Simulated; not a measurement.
# O4ClPrBi2, r2SCAN +U: a self-consistent calculation at fixed positions

Program: an electronic-structure code (development build), plane waves with its own PAW datasets. The cell is a crystal's, with a point defect. It was generated, and needn't be a real material. It carries a charge of -1 e.

## Input

Lengths are in Å, energies in eV and positions fractional. Keys for the starting density, mixing and convergence are left out.

```yaml
crystal:
  lattice:
    - [3.992234, -0.02569, -0.039244]
    - [-0.02569, 3.937881, 0.03035]
    - [-0.090159, 0.069725, 8.956177]
  atoms:
    - { symbol: O, position: [0.482204, 0.003198, 0.84036] }
    - { symbol: O, position: [0.006832, 0.501464, 0.83979] }
    - { symbol: Cl, position: [0.491204, 0.007884, 0.16475] }
    - { symbol: O, position: [0.000341, 0.500437, 0.162499] }
    - { symbol: Pr, position: [0.006028, 0.011737, 0.9941] }
    - { symbol: O, position: [0.000747, 0.000929, 0.505713] }
    - { symbol: Bi, position: [0.493329, 0.505739, 0.719206] }
    - { symbol: Bi, position: [0.505951, 0.501786, 0.286847] }
kpoints:
  mp_grid: { grid: [5, 5, 2], shift: [0.5, 0.5, 0.0] }
magnetization:
  spin_polarized: false
scf:
  occupations: { method: fermi_dirac }
hamiltonian:
  pseudopotentials: { kind: paw }
  xc: r2scan
  hubbard:
    projectors: all-electron-ortho-atomic
    sites: [{ species: Pr, l: f, u_eff: 4.46 }]
total_charge: -1
basis:
  ecutwfc: 500
```

## Result

- Free energy: -35112.8266 eV per cell, -4389.1033 eV per atom (its zero depends on the PAW datasets)
- Energy extrapolated to zero smearing: -35112.7910 eV per cell
- Valence electrons: 75
- k-points at the start of the run: 26
- Spin: not polarised

Electrons near each atom are the smooth valence density's integral over a sphere (radii in Å: O 0.95, Cl 1.28, Pr 1.40, Bi 1.40). The spheres may overlap, only waves up to 11 Å⁻¹ are summed, and the values aren't ionic charges.

| Atom | Electrons |
|---|---|
| O 1 | 5.76 |
| O 2 | 5.76 |
| Cl 3 | 6.93 |
| O 4 | 5.74 |
| Pr 5 | 10.65 |
| O 6 | 5.40 |
| Bi 7 | 12.71 |
| Bi 8 | 13.11 |

Eigenvalues of the Hubbard occupation matrices (for one spin):

- Pr 5 4f: 0.02 0.02 0.02 0.02 0.03 0.05 0.99

Long-wave Fourier components of the smooth valence density, as the integral over the cell of the density times exp(-iG·r), in electrons:

| h k l | d, Å | Re | Im |
|---|---|---|---|
| 0 0 1 | 8.954 | 12.4 | 0.11 |
| 0 0 2 | 4.477 | -14.8 | 1.44 |
| 1 0 0 | 3.991 | -6.30 | -1.44 |
| 0 1 0 | 3.937 | -7.41 | -0.40 |
| 1 0 -1 | 3.673 | 5.27 | -0.74 |
| 0 1 1 | 3.625 | 5.19 | 0.26 |
| 1 0 1 | 3.619 | 7.49 | -0.90 |
| 0 1 -1 | 3.584 | 5.75 | -1.70 |
| 1 0 -2 | 3.009 | 23.9 | 1.59 |
| 0 0 3 | 2.985 | -6.81 | 1.17 |
| 0 1 2 | 2.979 | 24.6 | -0.14 |
| 1 0 2 | 2.950 | 23.8 | -1.22 |
| 0 1 -2 | 2.934 | 24.3 | -1.23 |
| 1 -1 0 | 2.821 | 7.89 | -0.21 |

This state isn't known to be the ground state. Spin polarisation was switched off, and a magnetic state may lie much lower.
